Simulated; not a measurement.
# P4Sc4, PBE: a self-consistent calculation at fixed positions

Program: an electronic-structure code (development build), plane waves with its own PAW datasets. The cell is strained, with displaced atoms. It was generated, and needn't be a real material.

## Input

Lengths are in Å, energies in eV and positions fractional. Keys for the starting density, mixing and convergence are left out.

```yaml
crystal:
  lattice:
    - [-2.555188, 5.363734, 2.651833]
    - [2.467323, -2.677788, 5.207643]
    - [2.539511, 2.689218, -0.030379]
  atoms:
    - { symbol: P, position: [0.250173, 0.386001, 0.883187] }
    - { symbol: P, position: [0.259418, 0.855877, 0.343988] }
    - { symbol: P, position: [0.773423, 0.153409, 0.567757] }
    - { symbol: P, position: [0.752422, 0.642344, 0.146509] }
    - { symbol: Sc, position: [0.008263, 0.963354, 0.986617] }
    - { symbol: Sc, position: [0.012234, 0.492321, 0.433107] }
    - { symbol: Sc, position: [0.489156, 0.755962, 0.80259] }
    - { symbol: Sc, position: [0.533193, 0.22645, 0.243201] }
kpoints:
  mp_grid: { grid: [3, 3, 5], shift: [0.0, 0.0, 0.0] }
magnetization:
  spin_polarized: false
scf:
  occupations: { method: fermi_dirac }
  lower_state_search: "off"
hamiltonian:
  pseudopotentials: { kind: paw }
  xc: pbe
basis:
  ecutwfc: 420
```

## Result

- Free energy: -11575.7721 eV per cell, -1446.9715 eV per atom (its zero depends on the PAW datasets)
- Energy extrapolated to zero smearing: -11575.7566 eV per cell
- Valence electrons: 64
- k-points at the start of the run: 23
- Spin: not polarised

Electrons near each atom are the smooth valence density's integral over a sphere (radii in Å: P 1.39, Sc 1.40). The spheres may overlap, only waves up to 11 Å⁻¹ are summed, and the values aren't ionic charges.

| Atom | Electrons |
|---|---|
| P 1 | 4.72 |
| P 2 | 4.96 |
| P 3 | 4.84 |
| P 4 | 4.74 |
| Sc 5 | 9.76 |
| Sc 6 | 9.95 |
| Sc 7 | 9.89 |
| Sc 8 | 9.69 |

Long-wave Fourier components of the smooth valence density, as the integral over the cell of the density times exp(-iG·r), in electrons:

| h k l | d, Å | Re | Im |
|---|---|---|---|
| 0 1 0 | 6.266 | 0.68 | 2.16 |
| 1 0 0 | 6.071 | 0.61 | 0.05 |
| 1 -1 0 | 4.756 | -4.59 | 0.01 |
| 1 1 0 | 4.049 | 1.18 | 1.38 |
| 1 0 1 | 3.570 | 0.04 | -3.15 |
| 0 0 1 | 3.496 | 2.94 | -4.11 |
| 1 -1 1 | 3.223 | 0.80 | 4.43 |
| 0 2 0 | 3.133 | -1.81 | 2.26 |
| 0 1 1 | 3.064 | 0.07 | 6.11 |
| 0 1 -1 | 3.043 | 17.4 | 2.31 |
| 2 0 0 | 3.035 | 17.3 | -2.51 |
| 1 1 1 | 2.994 | 17.0 | 2.26 |
| 1 -2 0 | 2.985 | 16.3 | -6.89 |
| 2 -1 0 | 2.921 | 4.40 | -1.08 |

This state isn't known to be the ground state.
